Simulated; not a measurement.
# Bi, r2SCAN: a self-consistent calculation at fixed positions

Program: an electronic-structure code (development build), plane waves with its own PAW datasets. The cell is a known structure type with other elements put in, at an estimated volume. It was generated, and needn't be a real material.

## Input

Lengths are in Å, energies in eV and positions fractional. Keys for the starting density, mixing and convergence are left out.

```yaml
crystal:
  lattice:
    - [0.0, 2.534823, 2.534823]
    - [2.534823, 0.0, 2.534823]
    - [2.534823, 2.534823, 0.0]
  atoms:
    - { symbol: Bi, position: [0.0, 0.0, 0.0] }
kpoints:
  mp_grid: { grid: [6, 6, 6], shift: [0.0, 0.0, 0.0] }
magnetization:
  spin_polarized: false
scf:
  occupations: { method: gaussian, width: 0.1888 }
  lower_state_search: "off"
hamiltonian:
  pseudopotentials: { kind: paw }
  xc: r2scan
basis:
  ecutwfc: 500
```

## Result

- Free energy: -12410.7978 eV per cell, -12410.7978 eV per atom (its zero depends on the PAW datasets)
- Energy extrapolated to zero smearing: -12410.7896 eV per cell
- Valence electrons: 15
- k-points at the start of the run: 16
- Spin: not polarised

Electrons near each atom are the smooth valence density's integral over a sphere (radii in Å: Bi 1.40). The spheres may overlap, only waves up to 11 Å⁻¹ are summed, and the values aren't ionic charges.

| Atom | Electrons |
|---|---|
| Bi 1 | 12.71 |

Long-wave Fourier components of the smooth valence density, as its integral over the cell times exp(-iG·r), in electrons:

| h k l | d, Å | Re | Im |
|---|---|---|---|
| 0 0 1 | 2.927 | 7.64 | 0.00 |
| 0 1 0 | 2.927 | 7.64 | 0.00 |
| 1 0 0 | 2.927 | 7.64 | 0.00 |
| 1 1 1 | 2.927 | 7.64 | 0.00 |
| 0 1 1 | 2.535 | 6.39 | 0.00 |
| 1 0 1 | 2.535 | 6.39 | 0.00 |
| 1 1 0 | 2.535 | 6.39 | 0.00 |
| 0 1 -1 | 1.792 | 3.53 | 0.00 |
| 1 0 -1 | 1.792 | 3.53 | 0.00 |
| 1 1 2 | 1.792 | 3.53 | 0.00 |
| 1 2 1 | 1.792 | 3.53 | 0.00 |
| 1 -1 0 | 1.792 | 3.53 | 0.00 |
| 2 1 1 | 1.792 | 3.53 | 0.00 |
| 0 1 2 | 1.529 | 2.34 | 0.00 |

This state isn't known to be the ground state.
